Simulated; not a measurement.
# Ag2Ga2S4, r2SCAN: a self-consistent calculation at fixed positions

Program: an electronic-structure code (development build), plane waves with its own PAW datasets. The cell is disordered. It was generated, and needn't be a real material.

## Input

Lengths are in Å, energies in eV and positions fractional. Keys for the starting density, mixing and convergence are left out.

```yaml
crystal:
  lattice:
    - [6.567003, 1.298725, -0.013405]
    - [1.012553, 5.753236, 0.207609]
    - [-0.361535, 0.174588, 4.897825]
  atoms:
    - { symbol: Ag, position: [0.801281, 0.707602, 0.809108] }
    - { symbol: Ag, position: [0.441177, 0.149455, 0.232873] }
    - { symbol: Ga, position: [0.502364, 0.481354, 0.62058] }
    - { symbol: Ga, position: [0.848227, 0.167258, 0.00214] }
    - { symbol: S, position: [0.028379, 0.572957, 0.3259] }
    - { symbol: S, position: [0.301465, 0.750023, 0.134937] }
    - { symbol: S, position: [0.180975, 0.263109, 0.732933] }
    - { symbol: S, position: [0.12908, 0.867976, 0.627491] }
kpoints:
  mp_grid: { grid: [3, 4, 4], shift: [0.5, 0.5, 0.0] }
magnetization:
  spin_polarized: false
scf:
  occupations: { method: fermi_dirac }
  lower_state_search: "off"
hamiltonian:
  pseudopotentials: { kind: paw }
  xc: r2scan
basis:
  ecutwfc: 500
```

## Result

- Free energy: -26407.5690 eV per cell, -3300.9461 eV per atom (its zero depends on the PAW datasets)
- Energy extrapolated to zero smearing: -26407.5099 eV per cell
- Valence electrons: 88
- k-points at the start of the run: 24
- Spin: not polarised

Electrons near each atom are the smooth valence density's integral over a sphere (radii in Å: Ag 1.40, Ga 1.40, S 1.32). The spheres may overlap, only waves up to 11 Å⁻¹ are summed, and the values aren't ionic charges.

| Atom | Electrons |
|---|---|
| Ag 1 | 17.88 |
| Ag 2 | 17.82 |
| Ga 3 | 11.67 |
| Ga 4 | 11.59 |
| S 5 | 5.10 |
| S 6 | 5.08 |
| S 7 | 5.10 |
| S 8 | 5.09 |

Long-wave Fourier components of the smooth valence density, as the integral over the cell of the density times exp(-iG·r), in electrons:

| h k l | d, Å | Re | Im |
|---|---|---|---|
| 1 0 0 | 6.215 | -6.72 | 6.14 |
| 0 1 0 | 5.430 | -1.63 | -3.03 |
| 1 1 0 | 5.123 | -6.90 | 9.48 |
| 0 0 1 | 4.884 | 7.99 | 6.64 |
| 1 0 -1 | 4.030 | 25.7 | 0.91 |
| 0 1 1 | 3.802 | -6.73 | -18.7 |
| 1 0 1 | 3.675 | -6.82 | 24.0 |
| 1 1 1 | 3.544 | 5.70 | 2.48 |
| 1 1 -1 | 3.526 | -10.5 | -6.58 |
| 1 -1 0 | 3.503 | 10.0 | -15.2 |
| 0 1 -1 | 3.482 | 28.9 | 10.7 |
| 2 1 0 | 3.260 | 1.11 | -8.95 |
| 2 0 0 | 3.108 | 3.82 | 20.8 |
| 1 -1 -1 | 3.008 | -3.42 | -17.6 |

This state isn't known to be the ground state.
